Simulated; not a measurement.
# Ca2Ga4P4, a composed functional: a self-consistent calculation at fixed positions

Program: an electronic-structure code (development build), plane waves with its own PAW datasets. The cell is a known structure type with other elements put in, at an estimated volume. It was generated, and needn't be a real material.

## Input

Lengths are in Å, energies in eV and positions fractional. Keys for the starting density, mixing and convergence are left out.

```yaml
crystal:
  lattice:
    - [1.912975, 3.313366, 0.0]
    - [-1.912975, 3.313366, 0.0]
    - [0.0, 0.0, 16.55946]
  atoms:
    - { symbol: Ca, position: [0.0, 0.0, 0.5] }
    - { symbol: Ca, position: [0.0, 0.0, 0.0] }
    - { symbol: Ga, position: [0.6667, 0.6666, 0.32934] }
    - { symbol: Ga, position: [0.3334, 0.3333, 0.82934] }
    - { symbol: Ga, position: [0.6667, 0.6666, 0.17066] }
    - { symbol: Ga, position: [0.3333, 0.3333, 0.67066] }
    - { symbol: P, position: [0.3333, 0.3334, 0.39679] }
    - { symbol: P, position: [0.6666, 0.6667, 0.89679] }
    - { symbol: P, position: [0.3333, 0.3334, 0.10321] }
    - { symbol: P, position: [0.6667, 0.6667, 0.60321] }
kpoints:
  mp_grid: { grid: [3, 3, 1], shift: [0, 0, 0] }
magnetization:
  spin_polarized: false
scf:
  occupations: { method: fermi_dirac, width: 0.0964 }
hamiltonian:
  pseudopotentials: { kind: paw }
  xc: { preset: r2scan0, exx: 0.197 }
basis:
  ecutwfc: 500
```

## Result

The hybrid ran on the mesh above. Its free energy and density were then corrected to a 5×5×1 mesh, by adding the change that an r2SCAN run showed between the two meshes.

- Free energy: -21843.9166 eV per cell, -2184.3917 eV per atom (its zero depends on the PAW datasets)
- Valence electrons: 92
- k-points at the start of the run: 4
- Spin: not polarised

Electrons near each atom are the smooth valence density's integral over a sphere (radii in Å: Ca 1.40, Ga 1.40, P 1.39). The spheres may overlap, only waves up to 11 Å⁻¹ are summed, and the values aren't ionic charges.

| Atom | Electrons |
|---|---|
| Ca 1 | 8.56 |
| Ca 2 | 8.56 |
| Ga 3 | 12.00 |
| Ga 4 | 12.00 |
| Ga 5 | 12.00 |
| Ga 6 | 12.00 |
| P 7 | 4.69 |
| P 8 | 4.69 |
| P 9 | 4.69 |
| P 10 | 4.69 |

Long-wave Fourier components of the smooth valence density, as its integral over the cell times exp(-iG·r), in electrons:

| h k l | d, Å | Re | Im |
|---|---|---|---|
| 0 0 2 | 8.280 | -3.77 | 0.00 |
| 0 0 4 | 4.140 | -13.2 | 0.00 |
| 0 1 0 | 3.313 | -11.6 | 0.00 |
| 1 0 0 | 3.313 | -11.6 | 0.00 |
| 1 1 0 | 3.313 | -11.6 | 0.00 |
| 0 1 1 | 3.249 | 24.2 | 0.01 |
| 0 1 -1 | 3.249 | -24.2 | -0.01 |
| 1 0 1 | 3.249 | 24.2 | 0.00 |
| 1 0 -1 | 3.249 | -24.2 | 0.01 |
| 1 1 1 | 3.249 | -24.2 | 0.00 |
| 1 1 -1 | 3.249 | 24.2 | 0.01 |
| 0 1 2 | 3.076 | 20.4 | 0.00 |
| 0 1 -2 | 3.076 | 20.4 | 0.00 |
| 1 0 2 | 3.076 | 20.4 | -0.01 |

This state isn't known to be the ground state.
